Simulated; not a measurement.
# Rb4Cd2Ge2, a composed functional: a self-consistent calculation at fixed positions

Program: an electronic-structure code (development build), plane waves with its own PAW datasets. The cell is a known structure type with other elements put in, at an estimated volume. It was generated, and needn't be a real material.

## Input

Lengths are in Å, energies in eV and positions fractional. Keys for the starting density, mixing and convergence are left out.

```yaml
crystal:
  lattice:
    - [5.650836, 0.0, 0.0]
    - [-2.825418, 4.893771, 0.0]
    - [0.0, 0.0, 11.450021]
  atoms:
    - { symbol: Rb, position: [0.3333, 0.6667, 0.4184] }
    - { symbol: Rb, position: [0.6666, 0.3333, 0.9184] }
    - { symbol: Rb, position: [0.3333, 0.6667, 0.0816] }
    - { symbol: Rb, position: [0.6667, 0.3334, 0.5816] }
    - { symbol: Cd, position: [0.0, 0.0, 0.25] }
    - { symbol: Cd, position: [0.0, 0.0, 0.75] }
    - { symbol: Ge, position: [0.3333, 0.6667, 0.75] }
    - { symbol: Ge, position: [0.6666, 0.3333, 0.25] }
kpoints:
  mp_grid: { grid: [4, 4, 2], shift: [0.0, 0.0, 0.0] }
magnetization:
  spin_polarized: false
scf:
  occupations: { method: fermi_dirac }
  lower_state_search: "off"
hamiltonian:
  pseudopotentials: { kind: paw }
  xc:
    exchange: { pbe: { weight: 1.0, kappa: 0.89, mu: 0.1196 } }
    correlation: pbe
basis:
  ecutwfc: 420
```

## Result

- Free energy: -37666.9901 eV per cell, -4708.3738 eV per atom (its zero depends on the PAW datasets)
- Energy extrapolated to zero smearing: -37666.9444 eV per cell
- Valence electrons: 104
- k-points at the start of the run: 20
- Spin: not polarised

Electrons near each atom are the smooth valence density's integral over a sphere (radii in Å: Rb 1.40, Cd 1.40, Ge 1.40). The spheres may overlap, only waves up to 11 Å⁻¹ are summed, and the values aren't ionic charges.

| Atom | Electrons |
|---|---|
| Rb 1 | 7.46 |
| Rb 2 | 7.46 |
| Rb 3 | 7.46 |
| Rb 4 | 7.46 |
| Cd 5 | 18.58 |
| Cd 6 | 18.58 |
| Ge 7 | 12.54 |
| Ge 8 | 12.54 |

Long-wave Fourier components of the smooth valence density, as its integral over the cell times exp(-iG·r), in electrons:

| h k l | d, Å | Re | Im |
|---|---|---|---|
| 0 0 2 | 5.725 | -46.3 | 0.00 |
| 0 1 0 | 4.894 | 9.07 | 0.00 |
| 1 0 0 | 4.894 | 9.07 | -0.01 |
| 1 -1 0 | 4.894 | 9.06 | -0.01 |
| 0 1 1 | 4.500 | -10.0 | 0.00 |
| 0 1 -1 | 4.500 | 10.0 | 0.00 |
| 1 0 1 | 4.500 | 10.0 | 0.00 |
| 1 0 -1 | 4.500 | -10.0 | -0.01 |
| 1 -1 1 | 4.500 | -10.0 | 0.00 |
| 1 -1 -1 | 4.500 | 10.0 | 0.00 |
| 0 1 2 | 3.720 | -25.2 | 0.00 |
| 0 1 -2 | 3.720 | -25.2 | 0.00 |
| 1 0 2 | 3.720 | -25.2 | 0.00 |
| 1 0 -2 | 3.720 | -25.2 | 0.00 |

This state isn't known to be the ground state.
